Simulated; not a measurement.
# AgO2Fe, a composed functional: a self-consistent calculation at fixed positions

Program: an electronic-structure code (development build), plane waves with its own PAW datasets. The cell is a crystal's, with a point defect. It was generated, and needn't be a real material.

## Input

Lengths are in Å, energies in eV and positions fractional. Keys for the starting density, mixing and convergence are left out.

```yaml
crystal:
  lattice:
    - [3.048611, -0.000629, -0.000165]
    - [-1.52485, 2.64183, -1.9e-05]
    - [-1.524824, 0.880576, 6.222075]
  atoms:
    - { symbol: Ag, position: [0.005851, 0.99849, 0.998128] }
    - { symbol: O, position: [0.120685, 0.889744, 0.342658] }
    - { symbol: Fe, position: [0.890424, 0.117212, 0.657431], spin: 4.0 }
    - { symbol: O, position: [0.47681, 0.482293, 0.496502] }
kpoints:
  mp_grid: { grid: [4, 4, 2], shift: [0, 0, 0] }
magnetization:
  spin_polarized: true
scf:
  occupations: { method: fermi_dirac }
hamiltonian:
  pseudopotentials: { kind: paw }
  xc:
    exchange: hjs_pbesol
    correlation: pbesol
    exx: { coeff: 0.161, omega: 0.267 }
basis:
  ecutwfc: 420
```

## Result

The hybrid ran on the mesh above. Its free energy and density were then corrected to a 7×7×3 mesh, by adding the change that a PBEsol run showed between the two meshes.

- Free energy: -13105.3220 eV per cell, -3276.3305 eV per atom (its zero depends on the PAW datasets)
- Valence electrons: 47
- k-points at the start of the run: 20
- Spin: collinear
- Total spin moment of the cell: about 2.4 μB

Electrons near each atom are the smooth valence density's integral over a sphere (radii in Å: Ag 1.40, O 0.95, Fe 1.40). The spheres may overlap, only waves up to 11 Å⁻¹ are summed, and the values aren't ionic charges. The spin moments are the program's own, from other spheres that don't overlap.

| Atom | Electrons | Spin moment, μB |
|---|---|---|
| Ag 1 | 18.30 | 0.09 |
| O 2 | 5.32 | -1.16 |
| Fe 3 | 15.88 | 3.36 |
| O 4 | 5.58 | -0.11 |

Long-wave Fourier components of the smooth valence density, as its integral over the cell times exp(-iG·r), in electrons:

| h k l | d, Å | Re | Im |
|---|---|---|---|
| 0 0 1 | 6.222 | 0.48 | 7.54 |
| 0 0 2 | 3.111 | 11.0 | -5.85 |
| 0 1 0 | 2.615 | 18.0 | -4.79 |
| 1 -1 -1 | 2.615 | 18.0 | -5.06 |
| 1 0 0 | 2.614 | 18.2 | 2.91 |
| 0 1 1 | 2.542 | 16.8 | 7.01 |
| 1 -1 0 | 2.541 | 16.8 | 5.91 |
| 1 0 -1 | 2.540 | 16.5 | -6.46 |
| 0 1 -1 | 2.299 | 1.00 | -1.14 |
| 1 -1 -2 | 2.299 | 0.98 | -2.25 |
| 1 0 1 | 2.298 | 0.99 | 2.41 |
| 0 1 2 | 2.156 | -5.10 | -2.35 |
| 1 -1 1 | 2.156 | -5.08 | -2.75 |
| 1 0 -2 | 2.156 | -4.94 | 1.86 |

This state isn't known to be the ground state.
